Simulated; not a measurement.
# KF6RhRb2, PBE: a self-consistent calculation at fixed positions

Program: an electronic-structure code (development build), plane waves with its own PAW datasets. The cell is strained, with displaced atoms. It was generated, and needn't be a real material.

## Input

Lengths are in Å, energies in eV and positions fractional. Keys for the starting density, mixing and convergence are left out.

```yaml
crystal:
  lattice:
    - [-0.084795, 4.522597, 4.540228]
    - [4.427574, 0.083973, 4.371461]
    - [4.597621, 4.523877, -0.086074]
  atoms:
    - { symbol: K, position: [0.50674, 0.50798, 0.511674] }
    - { symbol: F, position: [0.769159, 0.203991, 0.222216] }
    - { symbol: F, position: [0.227456, 0.77514, 0.219518] }
    - { symbol: F, position: [0.244808, 0.777509, 0.761772] }
    - { symbol: F, position: [0.783501, 0.24166, 0.765627] }
    - { symbol: F, position: [0.214555, 0.216793, 0.800571] }
    - { symbol: F, position: [0.794753, 0.742438, 0.229723] }
    - { symbol: Rh, position: [0.001355, 0.999282, 0.968969] }
    - { symbol: Rb, position: [0.242183, 0.255172, 0.268655] }
    - { symbol: Rb, position: [0.78236, 0.758688, 0.731415] }
kpoints:
  mp_grid: { grid: [4, 4, 4], shift: [0.0, 0.0, 0.5] }
magnetization:
  spin_polarized: false
scf:
  occupations: { method: fermi_dirac }
  lower_state_search: "off"
hamiltonian:
  pseudopotentials: { kind: paw }
  xc: pbe
basis:
  ecutwfc: 420
```

## Result

- Free energy: -19331.8898 eV per cell, -1933.1890 eV per atom (its zero depends on the PAW datasets)
- Energy extrapolated to zero smearing: -19331.8896 eV per cell
- Valence electrons: 86
- k-points at the start of the run: 32
- Spin: not polarised

Electrons near each atom are the smooth valence density's integral over a sphere (radii in Å: K 1.40, F 0.96, Rh 1.40, Rb 1.40). The spheres may overlap, only waves up to 11 Å⁻¹ are summed, and the values aren't ionic charges.

| Atom | Electrons |
|---|---|
| K 1 | 7.95 |
| F 2 | 6.66 |
| F 3 | 6.66 |
| F 4 | 6.71 |
| F 5 | 6.74 |
| F 6 | 6.70 |
| F 7 | 6.68 |
| Rh 8 | 16.51 |
| Rb 9 | 7.44 |
| Rb 10 | 7.44 |

Long-wave Fourier components of the smooth valence density, as its integral over the cell times exp(-iG·r), in electrons:

| h k l | d, Å | Re | Im |
|---|---|---|---|
| 0 0 1 | 5.305 | 11.7 | 3.03 |
| 1 0 0 | 5.304 | 15.3 | -0.17 |
| 1 1 1 | 5.175 | 14.4 | 3.93 |
| 0 1 0 | 5.047 | 12.5 | 0.69 |
| 0 1 1 | 4.549 | 21.2 | 1.41 |
| 1 1 0 | 4.493 | 21.3 | -1.33 |
| 1 0 1 | 4.480 | 20.9 | 0.99 |
| 1 0 -1 | 3.291 | 15.5 | -3.34 |
| 1 1 2 | 3.224 | 14.6 | -0.51 |
| 2 1 1 | 3.203 | 14.9 | 0.45 |
| 1 -1 0 | 3.161 | 14.5 | -1.26 |
| 0 1 -1 | 3.142 | 14.5 | -3.53 |
| 1 2 1 | 3.110 | 14.8 | -4.13 |
| 0 1 2 | 2.790 | 7.00 | 3.76 |

This state isn't known to be the ground state.
